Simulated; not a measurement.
# Pt2Nb6, a composed functional: a self-consistent calculation at fixed positions

Program: an electronic-structure code (development build), plane waves with its own PAW datasets. The cell is disordered. It was generated, and needn't be a real material.

## Input

Lengths are in Å, energies in eV and positions fractional. Keys for the starting density, mixing and convergence are left out.

```yaml
crystal:
  lattice:
    - [5.181473, -0.934582, -0.963819]
    - [0.473392, 5.568868, 0.097284]
    - [0.079768, -0.382552, 4.779119]
  atoms:
    - { symbol: Pt, position: [0.802092, 0.591567, 0.781359] }
    - { symbol: Pt, position: [0.357914, 0.98722, 0.378043] }
    - { symbol: Nb, position: [0.132982, 0.571651, 0.424775] }
    - { symbol: Nb, position: [0.342058, 0.274921, 0.799593] }
    - { symbol: Nb, position: [0.818355, 0.922052, 0.339929] }
    - { symbol: Nb, position: [0.407881, 0.756637, 0.923605] }
    - { symbol: Nb, position: [0.853828, 0.150137, 0.86228] }
    - { symbol: Nb, position: [0.649026, 0.362977, 0.300825] }
kpoints:
  mp_grid: { grid: [4, 3, 4], shift: [0.0, 0.5, 0.5] }
magnetization:
  spin_polarized: false
scf:
  occupations: { method: fermi_dirac }
  lower_state_search: "off"
hamiltonian:
  pseudopotentials: { kind: paw }
  xc: { exchange: r2scan, correlation: pbesol }
basis:
  ecutwfc: 500
```

## Result

- Free energy: -52522.0908 eV per cell, -6565.2613 eV per atom (its zero depends on the PAW datasets)
- Energy extrapolated to zero smearing: -52521.9598 eV per cell
- Valence electrons: 114
- k-points at the start of the run: 24
- Spin: not polarised

Electrons near each atom are the smooth valence density's integral over a sphere (radii in Å: Pt 1.40, Nb 1.40). The spheres may overlap, only waves up to 11 Å⁻¹ are summed, and the values aren't ionic charges.

| Atom | Electrons |
|---|---|
| Pt 1 | 17.36 |
| Pt 2 | 17.49 |
| Nb 3 | 11.59 |
| Nb 4 | 11.67 |
| Nb 5 | 11.64 |
| Nb 6 | 11.58 |
| Nb 7 | 11.60 |
| Nb 8 | 11.69 |

Long-wave Fourier components of the smooth valence density, as the integral over the cell of the density times exp(-iG·r), in electrons:

| h k l | d, Å | Re | Im |
|---|---|---|---|
| 0 1 0 | 5.548 | 0.29 | 2.71 |
| 1 0 0 | 5.263 | -7.56 | 6.57 |
| 0 0 1 | 4.728 | -6.62 | 3.45 |
| 1 -1 0 | 4.037 | -8.76 | -10.6 |
| 1 0 -1 | 3.827 | 1.99 | 2.00 |
| 0 1 -1 | 3.742 | -5.79 | 12.3 |
| 1 1 0 | 3.632 | -5.34 | -4.55 |
| 0 1 1 | 3.470 | -1.95 | -16.1 |
| 1 0 1 | 3.272 | -7.54 | 11.3 |
| 1 -1 -1 | 3.173 | 8.43 | -0.66 |
| 1 1 -1 | 3.128 | 1.55 | -0.70 |
| 1 -1 1 | 2.977 | 4.58 | 19.6 |
| 0 2 0 | 2.774 | 6.39 | -4.67 |
| 1 1 1 | 2.683 | 13.6 | -13.3 |

This state isn't known to be the ground state.
